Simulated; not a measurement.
# Pd6Cm2, PBE: a self-consistent calculation at fixed positions

Program: an electronic-structure code (development build), plane waves with its own PAW datasets. The cell is strained, with displaced atoms. It was generated, and needn't be a real material.

## Input

Lengths are in Å, energies in eV and positions fractional. Keys for the starting density, mixing and convergence are left out.

```yaml
crystal:
  lattice:
    - [4.284532, 0.001388, -4.289491]
    - [-0.000822, 4.289031, -0.00221]
    - [4.273621, -0.003032, 4.27858]
  atoms:
    - { symbol: Pd, position: [0.187486, 0.514768, 0.714567], spin: 1.0 }
    - { symbol: Pd, position: [0.740289, 0.481613, 0.291684], spin: 1.0 }
    - { symbol: Pd, position: [0.012241, 0.946852, 0.523834], spin: 1.0 }
    - { symbol: Pd, position: [0.510027, 0.059199, 0.008636], spin: 1.0 }
    - { symbol: Pd, position: [0.226797, 0.515618, 0.259544], spin: 1.0 }
    - { symbol: Pd, position: [0.714804, 0.491881, 0.770218], spin: 1.0 }
    - { symbol: Cm, position: [0.024626, 0.102533, 0.014849], spin: 7.0 }
    - { symbol: Cm, position: [0.523013, 0.949952, 0.528534], spin: 7.0 }
kpoints:
  mp_grid: { grid: [3, 4, 3], shift: [0.5, 0.0, 0.5] }
magnetization:
  spin_polarized: true
scf:
  occupations: { method: cold, width: 0.012 }
hamiltonian:
  pseudopotentials: { kind: paw }
  xc: pbe
basis:
  ecutwfc: 420
```

## Result

- Free energy: -74229.9829 eV per cell, -9278.7479 eV per atom (its zero depends on the PAW datasets)
- Energy extrapolated to zero smearing: -74229.9829 eV per cell
- Valence electrons: 144
- k-points at the start of the run: 19
- Spin: collinear
- Total spin moment of the cell: about 14.4 μB

Electrons near each atom are the smooth valence density's integral over a sphere (radii in Å: Pd 1.40, Cm 1.40). The spheres may overlap, only waves up to 11 Å⁻¹ are summed, and the values aren't ionic charges. The spin moments are the program's own, from other spheres that don't overlap.

| Atom | Electrons | Spin moment, μB |
|---|---|---|
| Pd 1 | 17.36 | 0.05 |
| Pd 2 | 17.22 | 0.06 |
| Pd 3 | 17.34 | 0.04 |
| Pd 4 | 17.20 | 0.05 |
| Pd 5 | 17.27 | 0.06 |
| Pd 6 | 17.28 | 0.06 |
| Cm 7 | 15.48 | 6.51 |
| Cm 8 | 15.46 | 6.58 |

Long-wave Fourier components of the smooth valence density, as its integral over the cell times exp(-iG·r), in electrons:

| h k l | d, Å | Re | Im |
|---|---|---|---|
| 1 0 0 | 6.063 | 3.93 | 0.61 |
| 0 0 1 | 6.047 | -6.29 | 2.85 |
| 0 1 0 | 4.289 | -8.13 | -3.90 |
| 1 0 -1 | 4.284 | -3.62 | -0.46 |
| 1 0 1 | 4.279 | -6.82 | 0.55 |
| 1 1 0 | 3.502 | -1.09 | -0.92 |
| 1 -1 0 | 3.501 | -8.30 | -0.73 |
| 0 1 -1 | 3.500 | 6.54 | -21.0 |
| 0 1 1 | 3.497 | 0.90 | -16.8 |
| 1 1 -1 | 3.033 | -5.42 | -3.17 |
| 2 0 0 | 3.031 | -0.09 | -27.2 |
| 1 -1 1 | 3.030 | -1.46 | -0.04 |
| 1 -1 -1 | 3.030 | -4.58 | 0.08 |
| 1 1 1 | 3.029 | -4.84 | -6.61 |

This state isn't known to be the ground state. An open f shell has many self-consistent states, and a run often ends in a higher one.
